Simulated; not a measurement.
# Ho4Pt8, PBE: a self-consistent calculation at fixed positions

Program: an electronic-structure code (development build), plane waves with its own PAW datasets. The cell is a known structure type with other elements put in, at an estimated volume. It was generated, and needn't be a real material.

## Input

Lengths are in Å, energies in eV and positions fractional. Keys for the starting density, mixing and convergence are left out.

```yaml
crystal:
  lattice:
    - [3.76305495, 3.76305495, 7.52610991]
    - [-3.76305495, 3.76305495, 0.0]
    - [3.76305495, 3.76305495, 0.0]
  atoms:
    - { symbol: Ho, position: [0.0, 0.0, 0.0], spin: 4.0 }
    - { symbol: Ho, position: [0.5, 0.5, 0.0], spin: -4.0 }
    - { symbol: Ho, position: [0.25, 0.0, 0.25], spin: 4.0 }
    - { symbol: Ho, position: [0.75, 0.5, 0.25], spin: -4.0 }
    - { symbol: Pt, position: [0.125, 0.5, 0.625], spin: 0.0 }
    - { symbol: Pt, position: [0.625, 0.0, 0.625], spin: 0.0 }
    - { symbol: Pt, position: [0.375, 0.75, 0.625], spin: 0.0 }
    - { symbol: Pt, position: [0.875, 0.25, 0.625], spin: 0.0 }
    - { symbol: Pt, position: [0.125, 0.5, 0.125], spin: 0.0 }
    - { symbol: Pt, position: [0.625, 0.0, 0.125], spin: 0.0 }
    - { symbol: Pt, position: [0.375, 0.25, 0.625], spin: 0.0 }
    - { symbol: Pt, position: [0.875, 0.75, 0.625], spin: 0.0 }
kpoints:
  mp_grid: { grid: [3, 4, 4], shift: [0.5, 0.5, 0.5] }
magnetization:
  spin_polarized: true
scf:
  occupations: { method: cold, width: 0.0165 }
hamiltonian:
  pseudopotentials: { kind: paw }
  xc: pbe
basis:
  ecutwfc: 420
```

## Result

- Free energy: -145473.3847 eV per cell, -12122.7821 eV per atom (its zero depends on the PAW datasets)
- Energy extrapolated to zero smearing: -145473.3846 eV per cell
- Valence electrons: 228
- k-points at the start of the run: 24 (the crystal's symmetry wasn't imposed)
- Spin: collinear

Electrons near each atom are the smooth valence density's integral over a sphere (radii in Å: Ho 1.40, Pt 1.40). The spheres may overlap, only waves up to 11 Å⁻¹ are summed, and the values aren't ionic charges. The spin moments are the program's own, from other spheres that don't overlap.

| Atom | Electrons | Spin moment, μB |
|---|---|---|
| Ho 1 | 18.96 | 3.61 |
| Ho 2 | 18.96 | -3.61 |
| Ho 3 | 18.96 | 3.61 |
| Ho 4 | 18.96 | -3.61 |
| Pt 5 | 17.25 | 0.00 |
| Pt 6 | 17.25 | 0.00 |
| Pt 7 | 17.25 | 0.00 |
| Pt 8 | 17.25 | 0.00 |
| Pt 9 | 17.25 | 0.00 |
| Pt 10 | 17.25 | 0.00 |
| Pt 11 | 17.25 | 0.00 |
| Pt 12 | 17.25 | 0.00 |

Long-wave Fourier components of the smooth valence density, as its integral over the cell times exp(-iG·r), in electrons:

| h k l | d, Å | Re | Im |
|---|---|---|---|
| 0 0 1 | 4.345 | -6.57 | 6.58 |
| 1 1 0 | 4.345 | -6.58 | 6.58 |
| 1 -1 0 | 4.345 | -6.58 | 6.58 |
| 2 0 1 | 4.345 | -6.58 | -6.58 |
| 1 1 -1 | 2.661 | 49.2 | 0.00 |
| 1 -1 -1 | 2.661 | 49.2 | 0.00 |
| 3 1 1 | 2.661 | 49.2 | 0.00 |
| 3 -1 1 | 2.661 | 49.2 | 0.00 |
| 0 2 0 | 2.661 | 49.2 | 0.00 |
| 2 0 2 | 2.661 | 49.2 | 0.00 |
| 2 0 -1 | 2.269 | 43.6 | -43.6 |
| 3 1 0 | 2.269 | 43.6 | 43.6 |
| 3 -1 0 | 2.269 | 43.6 | 43.6 |
| 4 0 1 | 2.269 | 43.6 | -43.6 |

This state isn't known to be the ground state. An open f shell has many self-consistent states, and a run often ends in a higher one.
